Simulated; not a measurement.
# Tb2Cu4, PBE +U: a self-consistent calculation at fixed positions

Program: an electronic-structure code (development build), plane waves with its own PAW datasets. The cell is a known structure type with other elements put in, at an estimated volume. It was generated, and needn't be a real material.

## Input

Lengths are in Å, energies in eV and positions fractional. Keys for the starting density, mixing and convergence are left out.

```yaml
crystal:
  lattice:
    - [-2.22242411, 3.53351641, 3.75763888]
    - [4.44484924, 0.0, 0.0]
    - [2.22242411, 3.53351641, -3.75763888]
  atoms:
    - { symbol: Tb, position: [0.78, 0.53, 0.72], spin: 6.0 }
    - { symbol: Tb, position: [0.22, 0.47, 0.28], spin: -6.0 }
    - { symbol: Cu, position: [0.21, 0.166, 0.878], spin: 1.0 }
    - { symbol: Cu, position: [0.622, 0.166, 0.29], spin: -1.0 }
    - { symbol: Cu, position: [0.79, 0.834, 0.122], spin: 1.0 }
    - { symbol: Cu, position: [0.378, 0.834, 0.71], spin: -1.0 }
kpoints:
  mp_grid: { grid: [4, 5, 4], shift: [0.5, 0.0, 0.5] }
magnetization:
  spin_polarized: true
scf:
  occupations: { method: fermi_dirac }
hamiltonian:
  pseudopotentials: { kind: paw }
  xc: pbe
  hubbard:
    projectors: all-electron-ortho-atomic
    sites:
      - { species: Cu, l: d, u_eff: 2.01 }
      - { species: Tb, l: f, u_eff: 2.55 }
basis:
  ecutwfc: 420
```

## Result

- Free energy: -46388.0903 eV per cell, -7731.3484 eV per atom (its zero depends on the PAW datasets)
- Energy extrapolated to zero smearing: -46388.0083 eV per cell
- Valence electrons: 114
- k-points at the start of the run: 40
- Spin: collinear
- Total spin moment of the cell: about 0.0 μB

Electrons near each atom are the smooth valence density's integral over a sphere (radii in Å: Tb 1.40, Cu 1.40). The spheres may overlap, only waves up to 11 Å⁻¹ are summed, and the values aren't ionic charges. The spin moments are the program's own, from other spheres that don't overlap.

| Atom | Electrons | Spin moment, μB |
|---|---|---|
| Tb 1 | 16.72 | 6.01 |
| Tb 2 | 16.72 | -6.01 |
| Cu 3 | 18.51 | 0.00 |
| Cu 4 | 18.51 | 0.00 |
| Cu 5 | 18.51 | 0.00 |
| Cu 6 | 18.51 | 0.00 |

Long-wave Fourier components of the smooth valence density, as its integral over the cell times exp(-iG·r), in electrons:

| h k l | d, Å | Re | Im |
|---|---|---|---|
| 0 0 1 | 5.148 | 10.5 | 0.00 |
| 1 0 0 | 5.148 | -10.5 | 0.00 |
| 0 1 0 | 3.826 | 5.79 | 0.00 |
| 1 -1 -1 | 3.826 | 5.80 | 0.00 |
| 1 0 -1 | 3.758 | -6.57 | 0.00 |
| 1 0 1 | 3.534 | 27.5 | 0.00 |
| 0 1 -1 | 2.659 | 20.6 | 0.00 |
| 1 1 0 | 2.659 | -20.6 | 0.00 |
| 1 -1 -2 | 2.659 | 20.6 | 0.00 |
| 2 -1 -1 | 2.659 | -20.6 | 0.00 |
| 1 -1 1 | 2.596 | 43.2 | 0.00 |
| 0 1 2 | 2.596 | 43.2 | 0.00 |
| 1 1 1 | 2.596 | 43.1 | 0.00 |
| 2 -1 0 | 2.596 | 43.1 | 0.00 |

This state isn't known to be the ground state. An open f shell has many self-consistent states, and a run often ends in a higher one.
